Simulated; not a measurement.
# Ba2B2O5Mg, a composed functional: a self-consistent calculation at fixed positions

Program: an electronic-structure code (development build), plane waves with its own PAW datasets. The cell is a crystal's, with a point defect. It was generated, and needn't be a real material.

## Input

Lengths are in Å, energies in eV and positions fractional. Keys for the starting density, mixing and convergence are left out.

```yaml
crystal:
  lattice:
    - [2.674379, 4.752075, 0.049112]
    - [-2.658535, 4.742928, 0.02017]
    - [0.024548, -3.123775, 5.559373]
  atoms:
    - { symbol: Ba, position: [0.197497, 0.251161, 0.669124] }
    - { symbol: Ba, position: [0.779196, 0.741103, 0.344067] }
    - { symbol: B, position: [0.427105, 0.407262, 0.231833] }
    - { symbol: B, position: [0.612412, 0.576594, 0.771175] }
    - { symbol: O, position: [0.238016, 0.712103, 0.229189] }
    - { symbol: O, position: [0.250093, 0.27694, 0.244181] }
    - { symbol: O, position: [0.710298, 0.247855, 0.216889] }
    - { symbol: O, position: [0.303272, 0.728253, 0.773316] }
    - { symbol: O, position: [0.718562, 0.767642, 0.765289] }
    - { symbol: Mg, position: [0.98797, 0.985462, 0.976187] }
kpoints:
  mp_grid: { grid: [4, 4, 3], shift: [0.5, 0.0, 0.0] }
magnetization:
  spin_polarized: false
scf:
  occupations: { method: fermi_dirac }
  lower_state_search: "off"
hamiltonian:
  pseudopotentials: { kind: paw }
  xc: { exchange: slater, correlation: lda }
basis:
  ecutwfc: 420
```

## Result

- Free energy: -16548.1688 eV per cell, -1654.8169 eV per atom (its zero depends on the PAW datasets)
- Energy extrapolated to zero smearing: -16548.1688 eV per cell
- Valence electrons: 66
- k-points at the start of the run: 24
- Spin: not polarised

Electrons near each atom are the smooth valence density's integral over a sphere (radii in Å: Ba 1.40, B 1.15, O 0.95, Mg 1.40). The spheres may overlap, only waves up to 11 Å⁻¹ are summed, and the values aren't ionic charges.

| Atom | Electrons |
|---|---|
| Ba 1 | 7.40 |
| Ba 2 | 7.42 |
| B 3 | 4.86 |
| B 4 | 3.80 |
| O 5 | 5.78 |
| O 6 | 5.72 |
| O 7 | 5.86 |
| O 8 | 5.76 |
| O 9 | 5.79 |
| Mg 10 | 9.26 |

Long-wave Fourier components of the smooth valence density, as its integral over the cell times exp(-iG·r), in electrons:

| h k l | d, Å | Re | Im |
|---|---|---|---|
| 0 0 1 | 5.582 | 5.31 | -3.88 |
| 1 1 -1 | 4.550 | 5.11 | 5.97 |
| 1 0 0 | 4.505 | 4.29 | -3.99 |
| 0 1 0 | 4.472 | 2.16 | 5.68 |
| 1 1 0 | 4.156 | 3.79 | 2.46 |
| 0 1 -1 | 4.064 | 15.5 | -2.07 |
| 1 0 -1 | 4.041 | 4.67 | -0.08 |
| 1 0 1 | 3.139 | 4.87 | 0.34 |
| 1 1 -2 | 3.117 | 5.16 | 0.26 |
| 0 1 1 | 3.106 | -1.93 | 3.65 |
| 0 0 2 | 2.791 | -19.1 | 1.20 |
| 1 1 1 | 2.756 | 18.3 | -1.40 |
| 2 1 -1 | 2.725 | 2.24 | 2.08 |
| 0 1 -2 | 2.719 | 18.4 | -4.84 |

This state isn't known to be the ground state.
